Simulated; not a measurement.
# Ba3V2O8, PBE +U: a self-consistent calculation at fixed positions

Program: an electronic-structure code (development build), plane waves with its own PAW datasets. The cell is strained, with displaced atoms. It was generated, and needn't be a real material.

## Input

Lengths are in Å, energies in eV and positions fractional. Keys for the starting density, mixing and convergence are left out.

```yaml
crystal:
  lattice:
    - [2.80740335, 1.68304973, 7.07203774]
    - [-2.92763896, 1.65373135, 7.12790924]
    - [-0.08550827, -3.36259875, 7.1060452]
  atoms:
    - { symbol: Ba, position: [0.00511486, 0.99793262, 0.99619675] }
    - { symbol: Ba, position: [0.80080177, 0.79438374, 0.79012121] }
    - { symbol: Ba, position: [0.19527479, 0.22536734, 0.19275534] }
    - { symbol: V, position: [0.60674043, 0.58708201, 0.58611436] }
    - { symbol: V, position: [0.4292459, 0.36090259, 0.41459343] }
    - { symbol: O, position: [0.69495464, 0.65713392, 0.6741623] }
    - { symbol: O, position: [0.33921284, 0.31663179, 0.32383118] }
    - { symbol: O, position: [0.74887125, 0.24425806, 0.71890614] }
    - { symbol: O, position: [0.74432322, 0.71558852, 0.23913623] }
    - { symbol: O, position: [0.26745392, 0.70806999, 0.73569783] }
    - { symbol: O, position: [0.27660265, 0.73284947, 0.28638102] }
    - { symbol: O, position: [0.74335771, 0.26595349, 0.28121757] }
    - { symbol: O, position: [0.26975701, 0.29529956, 0.73118454] }
kpoints:
  mp_grid: { grid: [4, 4, 4], shift: [0.0, 0.0, 0.0] }
magnetization:
  spin_polarized: false
scf:
  occupations: { method: tetrahedron }
  lower_state_search: "off"
hamiltonian:
  pseudopotentials: { kind: paw }
  xc: pbe
  hubbard:
    projectors: all-electron-ortho-atomic
    sites: [{ species: V, l: d, u: 3.69, j: 0.94 }]
basis:
  ecutwfc: 420
```

## Result

- Free energy: -28222.5999 eV per cell, -2170.9692 eV per atom (its zero depends on the PAW datasets)
- Valence electrons: 104
- k-points at the start of the run: 36
- Spin: not polarised

Electrons near each atom are the smooth valence density's integral over a sphere (radii in Å: Ba 1.40, V 1.40, O 0.95). The spheres may overlap, only waves up to 11 Å⁻¹ are summed, and the values aren't ionic charges.

| Atom | Electrons |
|---|---|
| Ba 1 | 7.37 |
| Ba 2 | 7.37 |
| Ba 3 | 7.37 |
| V 4 | 15.14 |
| V 5 | 16.13 |
| O 6 | 5.67 |
| O 7 | 5.82 |
| O 8 | 5.76 |
| O 9 | 5.73 |
| O 10 | 5.77 |
| O 11 | 5.65 |
| O 12 | 5.92 |
| O 13 | 5.83 |

Eigenvalues of the Hubbard occupation matrices (for one spin):

- V 4 3d: 0.30 0.30 0.35 0.36 0.37
- V 5 3d: 0.29 0.30 0.36 0.37 0.38

Long-wave Fourier components of the smooth valence density, as its integral over the cell times exp(-iG·r), in electrons:

| h k l | d, Å | Re | Im |
|---|---|---|---|
| 1 1 1 | 7.101 | 3.58 | 0.01 |
| 0 0 1 | 4.899 | -17.0 | 0.40 |
| 1 0 0 | 4.852 | -14.7 | 2.44 |
| 0 1 0 | 4.848 | -17.0 | -3.09 |
| 0 1 1 | 4.561 | 7.01 | 1.70 |
| 1 1 0 | 4.545 | 7.06 | 2.08 |
| 1 0 1 | 4.470 | 10.3 | -0.45 |
| 1 1 2 | 3.661 | -16.3 | 1.81 |
| 1 2 1 | 3.658 | -16.8 | -3.64 |
| 2 1 1 | 3.614 | -16.8 | 2.06 |
| 2 2 2 | 3.550 | -26.3 | -1.55 |
| 1 2 2 | 3.273 | 18.4 | 2.81 |
| 2 2 1 | 3.248 | 21.6 | 1.11 |
| 2 1 2 | 3.207 | 20.1 | -0.29 |

This state isn't known to be the ground state.
